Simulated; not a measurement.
# Ag2Na6S3, PBE with spin-orbit coupling: a self-consistent calculation at fixed positions

Program: an electronic-structure code (development build), plane waves with its own PAW datasets. The cell is a crystal's, with a point defect. It was generated, and needn't be a real material.

## Input

Lengths are in Å, energies in eV and positions fractional. Keys for the starting density, mixing and convergence are left out.

```yaml
crystal:
  lattice:
    - [-0.006837, -0.022402, 6.755028]
    - [6.290473, -0.007891, -0.006326]
    - [3.140875, 6.177045, -3.401112]
  atoms:
    - { symbol: Ag, position: [0.988904, 0.985856, 0.972167] }
    - { symbol: Ag, position: [0.492944, 0.958893, 0.02381] }
    - { symbol: Na, position: [0.222896, 0.446707, 0.029073] }
    - { symbol: Na, position: [0.72476, 0.510456, 0.003052] }
    - { symbol: S, position: [0.154758, 0.076197, 0.302101] }
    - { symbol: S, position: [0.875723, 0.893968, 0.725058] }
    - { symbol: S, position: [0.353797, 0.399764, 0.734222] }
    - { symbol: Na, position: [0.478223, 0.762527, 0.437193] }
    - { symbol: Na, position: [0.015368, 0.246224, 0.523369] }
    - { symbol: Na, position: [0.527592, 0.228094, 0.548325] }
    - { symbol: Na, position: [0.957184, 0.792383, 0.432897] }
kpoints:
  mp_grid: { grid: [3, 3, 3], shift: [0.5, 0.5, 0.0] }
magnetization:
  noncollinear: true
  spin_orbit: true
scf:
  occupations: { method: fermi_dirac }
hamiltonian:
  pseudopotentials: { kind: paw_fr }
  xc: pbe
total_charge: 1
basis:
  ecutwfc: 420
```

## Result

- Free energy: -26821.1617 eV per cell, -2438.2874 eV per atom (its zero depends on the PAW datasets)
- Energy extrapolated to zero smearing: -26821.1068 eV per cell
- Valence electrons: 109
- k-points at the start of the run: 14
- Spin: spinor wavefunctions, with every site's spin moment under 0.01 μB

Electrons near each atom are the smooth valence density's integral over a sphere (radii in Å: Ag 1.40, Na 1.40, S 1.32). The spheres may overlap, only waves up to 11 Å⁻¹ are summed, and the values aren't ionic charges.

| Atom | Electrons |
|---|---|
| Ag 1 | 18.30 |
| Ag 2 | 17.88 |
| Na 3 | 8.26 |
| Na 4 | 8.20 |
| S 5 | 5.33 |
| S 6 | 5.65 |
| S 7 | 5.24 |
| Na 8 | 8.35 |
| Na 9 | 8.36 |
| Na 10 | 8.34 |
| Na 11 | 8.39 |

Long-wave Fourier components of the smooth valence density, as its integral over the cell times exp(-iG·r), in electrons:

| h k l | d, Å | Re | Im |
|---|---|---|---|
| 0 0 1 | 6.170 | 16.2 | 1.36 |
| 1 0 -1 | 5.942 | 3.60 | -1.35 |
| 1 0 0 | 5.909 | 3.27 | -2.68 |
| 0 1 0 | 5.610 | 25.7 | 1.32 |
| 0 1 1 | 5.598 | 19.0 | 2.09 |
| 1 -1 -1 | 4.608 | 0.78 | -6.09 |
| 1 1 0 | 4.599 | -1.24 | 1.32 |
| 1 1 -1 | 3.699 | 8.87 | -7.66 |
| 1 -1 -2 | 3.697 | -8.80 | -7.10 |
| 1 -1 0 | 3.687 | 14.1 | 3.90 |
| 1 1 1 | 3.676 | -14.2 | 2.71 |
| 1 0 -2 | 3.523 | -0.45 | -7.14 |
| 1 0 1 | 3.503 | -4.56 | 1.73 |
| 0 1 -1 | 3.446 | 1.76 | 6.18 |

This state isn't known to be the ground state.
